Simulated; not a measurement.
# Se2Co2H6Nd3, PBE: a self-consistent calculation at fixed positions

Program: an electronic-structure code (development build), plane waves with its own PAW datasets. The cell is a stack of two films. It was generated, and needn't be a real material.

## Input

Lengths are in Å, energies in eV and positions fractional. Keys for the starting density, mixing and convergence are left out.

```yaml
crystal:
  lattice:
    - [3.662566, -0.001171, 0.004211]
    - [1.830268, 3.221254, 0.035035]
    - [0.017191, 0.155216, 15.047341]
  atoms:
    - { symbol: Se, position: [0.977757, 0.053519, 0.123755] }
    - { symbol: Se, position: [0.320729, 0.338809, 0.274555] }
    - { symbol: Co, position: [0.673459, 0.76426, 0.036744] }
    - { symbol: Co, position: [0.658326, 0.653722, 0.20541] }
    - { symbol: H, position: [0.513275, 0.702225, 0.500114] }
    - { symbol: H, position: [0.896489, 0.927532, 0.72487] }
    - { symbol: H, position: [0.212653, 0.224193, 0.945975] }
    - { symbol: H, position: [0.8141, 0.018662, 0.39014] }
    - { symbol: H, position: [0.163287, 0.332828, 0.613935] }
    - { symbol: H, position: [0.498449, 0.60597, 0.827361] }
    - { symbol: Nd, position: [0.17983, 0.250668, 0.433678] }
    - { symbol: Nd, position: [0.493945, 0.676741, 0.674149] }
    - { symbol: Nd, position: [0.870984, 0.942289, 0.890627] }
kpoints:
  mp_grid: { grid: [6, 6, 2], shift: [0.5, 0.0, 0.5] }
magnetization:
  spin_polarized: false
scf:
  occupations: { method: fermi_dirac }
  lower_state_search: "off"
hamiltonian:
  pseudopotentials: { kind: paw }
  xc: pbe
basis:
  ecutwfc: 420
```

## Result

- Free energy: -43277.2933 eV per cell, -3329.0226 eV per atom (its zero depends on the PAW datasets)
- Energy extrapolated to zero smearing: -43276.4512 eV per cell
- Valence electrons: 114
- k-points at the start of the run: 36
- Spin: not polarised

Electrons near each atom are the smooth valence density's integral over a sphere (radii in Å: Se 1.40, Co 1.39, H 0.66, Nd 1.40). The spheres may overlap, only waves up to 11 Å⁻¹ are summed, and the values aren't ionic charges.

| Atom | Electrons |
|---|---|
| Se 1 | 15.27 |
| Se 2 | 15.38 |
| Co 3 | 16.69 |
| Co 4 | 17.10 |
| H 5 | 0.68 |
| H 6 | 0.70 |
| H 7 | 0.66 |
| H 8 | 0.70 |
| H 9 | 0.67 |
| H 10 | 0.68 |
| Nd 11 | 11.74 |
| Nd 12 | 11.54 |
| Nd 13 | 11.64 |

Long-wave Fourier components of the smooth valence density, as its integral over the cell times exp(-iG·r), in electrons:

| h k l | d, Å | Re | Im |
|---|---|---|---|
| 0 0 1 | 15.045 | 20.4 | -29.2 |
| 0 0 2 | 7.522 | -9.11 | -14.0 |
| 0 0 3 | 5.015 | -0.80 | 0.50 |
| 0 0 4 | 3.761 | 0.78 | 13.9 |
| 0 1 0 | 3.221 | 2.24 | 12.2 |
| 1 0 0 | 3.185 | -5.99 | 12.1 |
| 1 1 0 | 3.183 | -12.4 | -12.4 |
| 0 1 1 | 3.163 | 4.75 | 25.2 |
| 0 1 -1 | 3.137 | 22.4 | 12.9 |
| 1 1 1 | 3.122 | -2.62 | 11.6 |
| 1 0 -1 | 3.121 | 5.53 | 24.6 |
| 1 0 1 | 3.111 | 4.26 | 26.4 |
| 1 1 -1 | 3.107 | 6.00 | -13.8 |
| 0 0 5 | 3.009 | -5.10 | -25.9 |

This state isn't known to be the ground state.
